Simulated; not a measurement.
# Ni2O6Y2, r2SCAN: a self-consistent calculation at fixed positions

Program: an electronic-structure code (development build), plane waves with its own PAW datasets. The cell is a known structure type with other elements put in, at an estimated volume. It was generated, and needn't be a real material.

## Input

Lengths are in Å, energies in eV and positions fractional. Keys for the starting density, mixing and convergence are left out.

```yaml
crystal:
  lattice:
    - [3.93491669, 0.0, 0.0]
    - [0.0, 3.93491669, 0.0]
    - [0.0, 0.0, 7.86983337]
  atoms:
    - { symbol: Ni, position: [0.0, 0.0, 0.0], spin: 3.0 }
    - { symbol: Ni, position: [0.0, 0.0, 0.5], spin: 3.0 }
    - { symbol: O, position: [0.5, 0.0, 0.0] }
    - { symbol: O, position: [0.5, 0.0, 0.5] }
    - { symbol: O, position: [0.0, 0.5, 0.0] }
    - { symbol: O, position: [0.0, 0.5, 0.5] }
    - { symbol: O, position: [0.0, 0.0, 0.25] }
    - { symbol: O, position: [0.0, 0.0, 0.75] }
    - { symbol: "Y", position: [0.5, 0.5, 0.25] }
    - { symbol: "Y", position: [0.5, 0.5, 0.75] }
kpoints:
  mp_grid: { grid: [5, 5, 3], shift: [0.0, 0.0, 0.5] }
magnetization:
  spin_polarized: true
scf:
  occupations: { method: fermi_dirac }
hamiltonian:
  pseudopotentials: { kind: paw }
  xc: r2scan
basis:
  ecutwfc: 500
```

## Result

- Free energy: -22827.4077 eV per cell, -2282.7408 eV per atom (its zero depends on the PAW datasets)
- Energy extrapolated to zero smearing: -22827.3780 eV per cell
- Valence electrons: 94
- k-points at the start of the run: 12
- Spin: collinear
- Total spin moment of the cell: about 2.0 μB

Electrons near each atom are the smooth valence density's integral over a sphere (radii in Å: Ni 1.38, O 0.95, Y 1.40). The spheres may overlap, only waves up to 11 Å⁻¹ are summed, and the values aren't ionic charges. The spin moments are the program's own, from other spheres that don't overlap.

| Atom | Electrons | Spin moment, μB |
|---|---|---|
| Ni 1 | 18.18 | 1.07 |
| Ni 2 | 18.18 | 1.07 |
| O 3 | 5.65 | -0.03 |
| O 4 | 5.65 | -0.03 |
| O 5 | 5.65 | -0.03 |
| O 6 | 5.65 | -0.03 |
| O 7 | 5.65 | -0.04 |
| O 8 | 5.65 | -0.04 |
| Y 9 | 8.44 | 0.00 |
| Y 10 | 8.44 | 0.00 |

Long-wave Fourier components of the smooth valence density, as the integral over the cell of the density times exp(-iG·r), in electrons:

| h k l | d, Å | Re | Im |
|---|---|---|---|
| 0 1 0 | 3.935 | 26.8 | 0.00 |
| 1 0 0 | 3.935 | 26.8 | 0.00 |
| 0 0 2 | 3.935 | 26.8 | 0.00 |
| 1 1 0 | 2.782 | 26.6 | 0.00 |
| 1 -1 0 | 2.782 | 26.6 | 0.00 |
| 0 1 2 | 2.782 | 26.6 | 0.00 |
| 0 1 -2 | 2.782 | 26.6 | 0.00 |
| 1 0 2 | 2.782 | 26.6 | 0.00 |
| 1 0 -2 | 2.782 | 26.6 | 0.00 |
| 1 1 2 | 2.272 | -5.45 | 0.00 |
| 1 1 -2 | 2.272 | -5.45 | 0.00 |
| 1 -1 2 | 2.272 | -5.45 | 0.00 |
| 1 -1 -2 | 2.272 | -5.45 | 0.00 |
| 0 2 0 | 1.968 | 43.6 | 0.00 |

This state isn't known to be the ground state.
